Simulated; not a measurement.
# Na3SO4F, PBEsol: a self-consistent calculation at fixed positions

Program: an electronic-structure code (development build), plane waves with its own PAW datasets. The cell is strained, with displaced atoms. It was generated, and needn't be a real material.

## Input

Lengths are in Å, energies in eV and positions fractional. Keys for the starting density, mixing and convergence are left out.

```yaml
crystal:
  lattice:
    - [4.914449, -0.047566, -0.027053]
    - [-0.201913, 4.954942, -0.08238]
    - [-0.179854, -0.242334, 4.984514]
  atoms:
    - { symbol: Na, position: [0.507536, 0.493404, 0.000336] }
    - { symbol: Na, position: [0.005792, 0.499292, 0.504617] }
    - { symbol: Na, position: [0.512632, 0.992918, 0.481689] }
    - { symbol: S, position: [0.493422, 0.500536, 0.493706] }
    - { symbol: O, position: [0.317969, 0.30763, 0.307601] }
    - { symbol: O, position: [0.678463, 0.673315, 0.31745] }
    - { symbol: O, position: [0.316398, 0.663127, 0.683685] }
    - { symbol: O, position: [0.682382, 0.328844, 0.672018] }
    - { symbol: F, position: [0.994979, 0.006237, 0.985088] }
kpoints:
  mp_grid: { grid: [4, 4, 4], shift: [0.0, 0.5, 0.5] }
magnetization:
  spin_polarized: false
scf:
  occupations: { method: fermi_dirac }
  lower_state_search: "off"
hamiltonian:
  pseudopotentials: { kind: paw }
  xc: pbesol
basis:
  ecutwfc: 420
```

## Result

- Free energy: -8355.0325 eV per cell, -928.3369 eV per atom (its zero depends on the PAW datasets)
- Energy extrapolated to zero smearing: -8355.0325 eV per cell
- Valence electrons: 64
- k-points at the start of the run: 32
- Spin: not polarised

Electrons near each atom are the smooth valence density's integral over a sphere (radii in Å: Na 1.40, S 1.32, O 0.95, F 0.96). The spheres may overlap, only waves up to 11 Å⁻¹ are summed, and the values aren't ionic charges.

| Atom | Electrons |
|---|---|
| Na 1 | 9.28 |
| Na 2 | 9.40 |
| Na 3 | 9.14 |
| S 4 | 9.28 |
| O 5 | 5.93 |
| O 6 | 5.90 |
| O 7 | 5.91 |
| O 8 | 5.87 |
| F 9 | 6.61 |

Long-wave Fourier components of the smooth valence density, as its integral over the cell times exp(-iG·r), in electrons:

| h k l | d, Å | Re | Im |
|---|---|---|---|
| 0 0 1 | 4.979 | -14.0 | -0.45 |
| 0 1 0 | 4.943 | -15.0 | -0.69 |
| 1 0 0 | 4.904 | -14.1 | 0.73 |
| 0 1 -1 | 3.629 | 6.07 | 0.37 |
| 1 -1 0 | 3.577 | 6.06 | 0.73 |
| 1 0 -1 | 3.574 | 5.19 | -2.15 |
| 1 0 1 | 3.419 | 5.06 | 1.75 |
| 0 1 1 | 3.398 | 5.14 | -1.62 |
| 1 1 0 | 3.392 | 5.08 | 0.32 |
| 1 -1 1 | 2.926 | 21.4 | -12.9 |
| 1 1 -1 | 2.908 | 21.9 | -14.5 |
| 1 -1 -1 | 2.884 | 22.3 | 10.7 |
| 1 1 1 | 2.709 | 20.4 | 13.1 |
| 0 0 2 | 2.489 | 14.4 | 1.46 |

This state isn't known to be the ground state.
